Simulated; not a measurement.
# Cu2S2, HSE06: a self-consistent calculation at fixed positions

Program: an electronic-structure code (development build), plane waves with its own PAW datasets. The cell is a known structure type with other elements put in, at an estimated volume. It was generated, and needn't be a real material.

## Input

Lengths are in Å, energies in eV and positions fractional. Keys for the starting density, mixing and convergence are left out.

```yaml
crystal:
  lattice:
    - [3.399675, 0.0, 0.0]
    - [0.0, 3.399675, 0.0]
    - [0.0, 0.0, 6.042803]
  atoms:
    - { symbol: Cu, position: [0.0, 0.5, 0.19], spin: 1.0 }
    - { symbol: Cu, position: [0.5, 0.0, 0.81], spin: 1.0 }
    - { symbol: S, position: [0.0, 0.5, 0.69] }
    - { symbol: S, position: [0.5, 0.0, 0.31] }
kpoints:
  mp_grid: { grid: [3, 3, 2], shift: [0, 0, 0] }
magnetization:
  spin_polarized: true
scf:
  occupations: { method: methfessel_paxton, width: 0.0152 }
hamiltonian:
  pseudopotentials: { kind: paw }
  xc: hse06
basis:
  ecutwfc: 420
```

## Result

The hybrid ran on the mesh above. Its free energy and density were then corrected to a 5×5×3 mesh, by adding the change that a PBE run showed between the two meshes.

- Free energy: -15052.3698 eV per cell, -3763.0924 eV per atom (its zero depends on the PAW datasets)
- Valence electrons: 50
- k-points at the start of the run: 6
- Spin: collinear
- Total spin moment of the cell: about 0.2 μB

Electrons near each atom are the smooth valence density's integral over a sphere (radii in Å: Cu 1.40, S 1.32). The spheres may overlap, only waves up to 11 Å⁻¹ are summed, and the values aren't ionic charges. The spin moments are the program's own, from other spheres that don't overlap.

| Atom | Electrons | Spin moment, μB |
|---|---|---|
| Cu 1 | 18.22 | 0.05 |
| Cu 2 | 18.22 | 0.05 |
| S 3 | 5.16 | 0.05 |
| S 4 | 5.16 | 0.05 |

Long-wave Fourier components of the smooth valence density, as the integral over the cell of the density times exp(-iG·r), in electrons:

| h k l | d, Å | Re | Im |
|---|---|---|---|
| 0 0 1 | 6.043 | 9.33 | 0.00 |
| 0 0 2 | 3.021 | -25.1 | 0.00 |
| 0 1 1 | 2.963 | 0.00 | 22.2 |
| 0 1 -1 | 2.963 | 0.00 | -22.2 |
| 1 0 1 | 2.963 | 0.00 | -22.2 |
| 1 0 -1 | 2.963 | 0.00 | 22.2 |
| 1 1 0 | 2.404 | -29.1 | 0.00 |
| 1 -1 0 | 2.404 | -29.1 | 0.00 |
| 0 1 2 | 2.258 | 0.00 | 18.8 |
| 0 1 -2 | 2.258 | 0.00 | -18.8 |
| 1 0 2 | 2.258 | 0.00 | -18.8 |
| 1 0 -2 | 2.258 | 0.00 | 18.8 |
| 1 1 1 | 2.234 | -8.22 | 0.00 |
| 1 1 -1 | 2.234 | -8.22 | 0.00 |

This state isn't known to be the ground state. The atoms' spin moments are those before the correction to the finer mesh.
